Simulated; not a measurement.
# W4Te8, a composed functional: a self-consistent calculation at fixed positions

Program: an electronic-structure code (development build), plane waves with its own PAW datasets. The cell matches entry 2310355 of the Crystallography Open Database, at 1.029 times its volume per atom.

## Input

Lengths are in Å, energies in eV and positions fractional. Keys for the starting density, mixing and convergence are left out.

```yaml
crystal:
  lattice:
    - [6.34133679, 0.0, 0.0]
    - [0.0, 3.52902156, 0.0]
    - [0.0, 0.0, 14.20289855]
  atoms:
    - { symbol: W, position: [0.5414, 0.0, 0.9851] }
    - { symbol: W, position: [0.4586, 0.5, 0.4851] }
    - { symbol: W, position: [0.9005, 0.5, 0.0] }
    - { symbol: W, position: [0.0995, 0.0, 0.5] }
    - { symbol: Te, position: [0.2941, 0.5, 0.0965] }
    - { symbol: Te, position: [0.7059, 0.0, 0.5965] }
    - { symbol: Te, position: [0.3559, 0.0, 0.3449] }
    - { symbol: Te, position: [0.6441, 0.5, 0.8449] }
    - { symbol: Te, position: [0.8517, 0.5, 0.3893] }
    - { symbol: Te, position: [0.1483, 0.0, 0.8893] }
    - { symbol: Te, position: [0.8002, 0.0, 0.14] }
    - { symbol: Te, position: [0.1998, 0.5, 0.64] }
kpoints:
  mp_grid: { grid: [3, 5, 2], shift: [0.0, 0.5, 0.5] }
magnetization:
  spin_polarized: false
scf:
  occupations: { method: fermi_dirac, width: 0.1336 }
  lower_state_search: "off"
hamiltonian:
  pseudopotentials: { kind: paw }
  xc: { exchange: { b88: 0.38, slater: 0.62 }, correlation: pbesol }
basis:
  ecutwfc: 420
```

## Result

- Free energy: -95741.9286 eV per cell, -7978.4941 eV per atom (its zero depends on the PAW datasets)
- Energy extrapolated to zero smearing: -95741.8197 eV per cell
- Valence electrons: 184
- k-points at the start of the run: 6
- Spin: not polarised

Electrons near each atom are the smooth valence density's integral over a sphere (radii in Å: W 1.40, Te 1.40). The spheres may overlap, only waves up to 11 Å⁻¹ are summed, and the values aren't ionic charges.

| Atom | Electrons |
|---|---|
| W 1 | 12.41 |
| W 2 | 12.41 |
| W 3 | 12.42 |
| W 4 | 12.42 |
| Te 5 | 14.12 |
| Te 6 | 14.12 |
| Te 7 | 14.18 |
| Te 8 | 14.18 |
| Te 9 | 14.13 |
| Te 10 | 14.13 |
| Te 11 | 14.19 |
| Te 12 | 14.19 |

Long-wave Fourier components of the smooth valence density, as its integral over the cell times exp(-iG·r), in electrons:

| h k l | d, Å | Re | Im |
|---|---|---|---|
| 0 0 2 | 7.101 | 48.0 | 4.42 |
| 1 0 0 | 6.341 | -3.26 | 0.00 |
| 1 0 1 | 5.790 | 0.72 | 9.73 |
| 1 0 -1 | 5.790 | -0.72 | 9.73 |
| 1 0 2 | 4.730 | 1.57 | -4.65 |
| 1 0 -2 | 4.730 | 1.57 | 4.65 |
| 1 0 3 | 3.794 | -0.10 | -6.29 |
| 1 0 -3 | 3.794 | 0.10 | -6.29 |
| 0 0 4 | 3.551 | -38.1 | -6.98 |
| 0 1 1 | 3.425 | 0.38 | -6.41 |
| 0 1 -1 | 3.425 | 0.38 | 6.41 |
| 2 0 0 | 3.171 | -24.6 | 0.00 |
| 1 0 4 | 3.098 | -4.96 | 12.3 |
| 1 0 -4 | 3.098 | -4.96 | -12.3 |

This state isn't known to be the ground state.
